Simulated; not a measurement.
# Ba2O2, PBE: a self-consistent calculation at fixed positions

Program: an electronic-structure code (development build), plane waves with its own PAW datasets. The cell is a slab in vacuum. It was generated, and needn't be a real material.

## Input

Lengths are in Å, energies in eV and positions fractional. Keys for the starting density, mixing and convergence are left out.

```yaml
crystal:
  lattice:
    - [3.901686, 0.0, 0.0]
    - [-0.193711, 5.30881, 0.0]
    - [0.0, 0.0, 14.506961]
  atoms:
    - { symbol: Ba, position: [0.175328, 0.228447, 0.065313] }
    - { symbol: Ba, position: [0.726579, 0.786494, 0.198052] }
    - { symbol: O, position: [0.29798, 0.787397, 0.074423] }
    - { symbol: O, position: [0.757445, 0.286281, 0.196945] }
kpoints:
  mp_grid: { grid: [5, 4, 1], shift: [0.0, 0.0, 0.0] }
magnetization:
  spin_polarized: false
scf:
  occupations: { method: fermi_dirac }
  lower_state_search: "off"
hamiltonian:
  pseudopotentials: { kind: paw }
  xc: pbe
basis:
  ecutwfc: 420
```

## Result

- Free energy: -13037.1473 eV per cell, -3259.2868 eV per atom (its zero depends on the PAW datasets)
- Energy extrapolated to zero smearing: -13037.1472 eV per cell
- Valence electrons: 32
- k-points at the start of the run: 11
- Spin: not polarised

Electrons near each atom are the smooth valence density's integral over a sphere (radii in Å: Ba 1.40, O 0.95). The spheres may overlap, only waves up to 11 Å⁻¹ are summed, and the values aren't ionic charges.

| Atom | Electrons |
|---|---|
| Ba 1 | 7.45 |
| Ba 2 | 7.44 |
| O 3 | 5.57 |
| O 4 | 5.53 |

Long-wave Fourier components of the smooth valence density, as its integral over the cell times exp(-iG·r), in electrons:

| h k l | d, Å | Re | Im |
|---|---|---|---|
| 0 0 1 | 14.507 | 19.1 | -21.2 |
| 0 0 2 | 7.253 | -2.08 | -19.4 |
| 0 1 0 | 5.309 | 2.43 | -0.16 |
| 0 1 1 | 4.986 | 2.46 | -1.57 |
| 0 1 -1 | 4.986 | 1.61 | 0.56 |
| 0 0 3 | 4.836 | -6.97 | -4.97 |
| 0 1 2 | 4.284 | 1.51 | -2.19 |
| 0 1 -2 | 4.284 | 1.01 | 1.02 |
| 1 0 0 | 3.899 | 0.23 | 0.74 |
| 1 0 1 | 3.765 | 6.08 | -5.03 |
| 1 0 -1 | 3.765 | -5.13 | -5.51 |
| 0 0 4 | 3.627 | 0.72 | -0.09 |
| 0 1 3 | 3.575 | 1.29 | -2.01 |
| 0 1 -3 | 3.575 | -0.29 | 1.56 |

This state isn't known to be the ground state.
